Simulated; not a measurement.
# NaPd3, r2SCAN: a self-consistent calculation at fixed positions

Program: an electronic-structure code (development build), plane waves with its own PAW datasets. The cell is a known structure type with other elements put in, then strained and with its atoms displaced. It was generated, and needn't be a real material.

## Input

Lengths are in Å, energies in eV and positions fractional. Keys for the starting density, mixing and convergence are left out.

```yaml
crystal:
  lattice:
    - [3.881762, 0.012191, -0.001535]
    - [0.012191, 3.898227, 0.004548]
    - [-0.001535, 0.004548, 3.888687]
  atoms:
    - { symbol: Na, position: [0.002653, 0.954151, 0.012607] }
    - { symbol: Pd, position: [0.027627, 0.515417, 0.492362] }
    - { symbol: Pd, position: [0.54305, 0.006483, 0.52897] }
    - { symbol: Pd, position: [0.513437, 0.476914, 0.962226] }
kpoints:
  mp_grid: { grid: [5, 5, 5], shift: [0.0, 0.5, 0.0] }
magnetization:
  spin_polarized: false
scf:
  occupations: { method: fermi_dirac }
  lower_state_search: "off"
hamiltonian:
  pseudopotentials: { kind: paw }
  xc: r2scan
basis:
  ecutwfc: 500
```

## Result

- Free energy: -22445.4936 eV per cell, -5611.3734 eV per atom (its zero depends on the PAW datasets)
- Energy extrapolated to zero smearing: -22445.4306 eV per cell
- Valence electrons: 63
- k-points at the start of the run: 63
- Spin: not polarised

Electrons near each atom are the smooth valence density's integral over a sphere (radii in Å: Na 1.40, Pd 1.40). The spheres may overlap, only waves up to 11 Å⁻¹ are summed, and the values aren't ionic charges.

| Atom | Electrons |
|---|---|
| Na 1 | 8.83 |
| Pd 2 | 17.39 |
| Pd 3 | 17.41 |
| Pd 4 | 17.42 |

Long-wave Fourier components of the smooth valence density, as its integral over the cell times exp(-iG·r), in electrons:

| h k l | d, Å | Re | Im |
|---|---|---|---|
| 0 1 0 | 3.898 | -6.54 | 0.88 |
| 0 0 1 | 3.889 | -6.60 | 4.50 |
| 1 0 0 | 3.882 | -6.06 | 2.34 |
| 1 1 0 | 2.759 | -3.79 | 8.61 |
| 0 1 1 | 2.756 | -3.56 | -0.86 |
| 0 1 -1 | 2.750 | -4.82 | 0.21 |
| 1 0 -1 | 2.748 | -3.67 | 5.26 |
| 1 0 1 | 2.746 | -5.34 | -5.65 |
| 1 -1 0 | 2.742 | -4.68 | -1.09 |
| 1 1 1 | 2.252 | 30.2 | -2.41 |
| 1 1 -1 | 2.249 | 30.9 | -3.42 |
| 1 -1 -1 | 2.243 | 30.7 | -6.69 |
| 1 -1 1 | 2.239 | 30.6 | -5.79 |
| 0 2 0 | 1.949 | 25.3 | 2.91 |

This state isn't known to be the ground state.
